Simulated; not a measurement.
# Bi2Ni2O6, r2SCAN: a self-consistent calculation at fixed positions

Program: an electronic-structure code (development build), plane waves with its own PAW datasets. The cell is a known structure type with other elements put in, at an estimated volume. It was generated, and needn't be a real material.

## Input

Lengths are in Å, energies in eV and positions fractional. Keys for the starting density, mixing and convergence are left out.

```yaml
crystal:
  lattice:
    - [2.78146645, 4.81763228, 0.0]
    - [-2.78146645, 4.81763228, 0.0]
    - [0.0, -3.21175519, 4.61626197]
  atoms:
    - { symbol: Bi, position: [0.0, 0.0, 0.0] }
    - { symbol: Bi, position: [0.5, 0.5, 0.5] }
    - { symbol: Ni, position: [0.22125, 0.22125, 0.66375] }
    - { symbol: Ni, position: [0.72125, 0.72125, 0.16375] }
    - { symbol: O, position: [0.40118, 0.52208, 0.85924] }
    - { symbol: O, position: [0.93598, 0.40118, 0.85924] }
    - { symbol: O, position: [0.52208, 0.93598, 0.85924] }
    - { symbol: O, position: [0.43598, 0.02208, 0.35924] }
    - { symbol: O, position: [0.02208, 0.90118, 0.35924] }
    - { symbol: O, position: [0.90118, 0.43598, 0.35924] }
kpoints:
  mp_grid: { grid: [4, 4, 4], shift: [0.0, 0.0, 0.0] }
magnetization:
  spin_polarized: false
scf:
  occupations: { method: fermi_dirac }
  lower_state_search: "off"
hamiltonian:
  pseudopotentials: { kind: paw }
  xc: r2scan
basis:
  ecutwfc: 500
```

## Result

- Free energy: -39919.0823 eV per cell, -3991.9082 eV per atom (its zero depends on the PAW datasets)
- Energy extrapolated to zero smearing: -39918.9983 eV per cell
- Valence electrons: 102
- k-points at the start of the run: 13
- Spin: not polarised

Electrons near each atom are the smooth valence density's integral over a sphere (radii in Å: Bi 1.40, Ni 1.38, O 0.95). The spheres may overlap, only waves up to 11 Å⁻¹ are summed, and the values aren't ionic charges.

| Atom | Electrons |
|---|---|
| Bi 1 | 12.60 |
| Bi 2 | 12.60 |
| Ni 3 | 17.93 |
| Ni 4 | 17.93 |
| O 5 | 5.64 |
| O 6 | 5.64 |
| O 7 | 5.64 |
| O 8 | 5.64 |
| O 9 | 5.64 |
| O 10 | 5.64 |

Long-wave Fourier components of the smooth valence density, as the integral over the cell of the density times exp(-iG·r), in electrons:

| h k l | d, Å | Re | Im |
|---|---|---|---|
| 0 1 -1 | 3.955 | -14.3 | 17.1 |
| 1 0 -1 | 3.955 | -14.3 | 17.1 |
| 1 1 0 | 3.955 | -14.3 | -17.1 |
| 0 1 1 | 2.812 | 29.7 | 11.2 |
| 1 0 1 | 2.812 | 29.7 | 11.2 |
| 1 1 -2 | 2.812 | 29.7 | -11.2 |
| 1 2 -1 | 2.781 | 30.9 | 0.00 |
| 1 -1 0 | 2.781 | 30.9 | 0.00 |
| 2 1 -1 | 2.781 | 30.9 | 0.00 |
| 1 2 0 | 2.382 | -8.21 | 6.68 |
| 1 2 -2 | 2.382 | 8.21 | 6.68 |
| 1 -1 1 | 2.382 | -8.21 | 6.68 |
| 1 -1 -1 | 2.382 | 8.21 | 6.68 |
| 2 1 0 | 2.382 | 8.21 | -6.68 |

This state isn't known to be the ground state. Spin polarisation was switched off, and a magnetic state may lie much lower.
